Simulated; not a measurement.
# CoC2N2S2, a composed functional +U: a self-consistent calculation at fixed positions

Program: an electronic-structure code (development build), plane waves with its own PAW datasets. The cell matches entry 4330304 of the Crystallography Open Database, at 1.042 times its volume per atom.

## Input

Lengths are in Å, energies in eV and positions fractional. Keys for the starting density, mixing and convergence are left out.

```yaml
crystal:
  lattice:
    - [5.37126478, 1.88829417, 0.0]
    - [5.37126478, -1.88829417, 0.0]
    - [1.7086116, 0.0, -6.01326776]
  atoms:
    - { symbol: Co, position: [0.0, 0.0, 0.0] }
    - { symbol: C, position: [0.76443, 0.76443, 0.78138] }
    - { symbol: C, position: [0.23557, 0.23557, 0.21862] }
    - { symbol: "N", position: [0.86195, 0.86195, 0.82706] }
    - { symbol: "N", position: [0.13805, 0.13805, 0.17294] }
    - { symbol: S, position: [0.61852, 0.61852, 0.73194] }
    - { symbol: S, position: [0.38148, 0.38148, 0.26806] }
kpoints:
  mp_grid: { grid: [5, 5, 3], shift: [0.5, 0.5, 0.5] }
magnetization:
  spin_polarized: false
scf:
  occupations: { method: fermi_dirac }
  lower_state_search: "off"
hamiltonian:
  pseudopotentials: { kind: paw }
  xc: { exchange: r2scan, correlation: pbesol }
  hubbard:
    projectors: all-electron-ortho-atomic
    sites: [{ species: Co, l: d, u: 3.02, j: 0.55 }]
basis:
  ecutwfc: 500
```

## Result

- Free energy: -8226.3573 eV per cell, -1175.1939 eV per atom (its zero depends on the PAW datasets)
- Energy extrapolated to zero smearing: -8226.2914 eV per cell
- Valence electrons: 47
- k-points at the start of the run: 24
- Spin: not polarised

Electrons near each atom are the smooth valence density's integral over a sphere (radii in Å: Co 1.39, C 1.06, N 1.02, S 1.32). The spheres may overlap, only waves up to 11 Å⁻¹ are summed, and the values aren't ionic charges.

| Atom | Electrons |
|---|---|
| Co 1 | 16.27 |
| C 2 | 4.83 |
| C 3 | 4.83 |
| N 4 | 5.38 |
| N 5 | 5.38 |
| S 6 | 5.59 |
| S 7 | 5.59 |

Eigenvalues of the Hubbard occupation matrices (for one spin):

- Co 1 3d: 0.22 0.61 0.98 0.98 0.99

Long-wave Fourier components of the smooth valence density, as its integral over the cell times exp(-iG·r), in electrons:

| h k l | d, Å | Re | Im |
|---|---|---|---|
| 0 0 1 | 6.013 | 19.9 | 0.00 |
| 1 1 0 | 5.167 | 8.06 | 0.00 |
| 1 1 1 | 4.587 | 12.5 | 0.00 |
| 0 1 0 | 3.547 | 14.1 | 0.00 |
| 1 0 0 | 3.547 | 14.1 | 0.00 |
| 1 1 -1 | 3.477 | 12.8 | 0.00 |
| 0 1 1 | 3.189 | 2.40 | 0.00 |
| 1 0 1 | 3.189 | 2.40 | 0.00 |
| 0 0 2 | 3.007 | -0.24 | 0.00 |
| 1 1 2 | 2.976 | 9.81 | 0.00 |
| 0 1 -1 | 2.937 | 26.7 | 0.00 |
| 1 0 -1 | 2.937 | 26.7 | 0.00 |
| 2 2 1 | 2.651 | 14.1 | 0.00 |
| 2 2 0 | 2.583 | 5.32 | 0.00 |

This state isn't known to be the ground state.
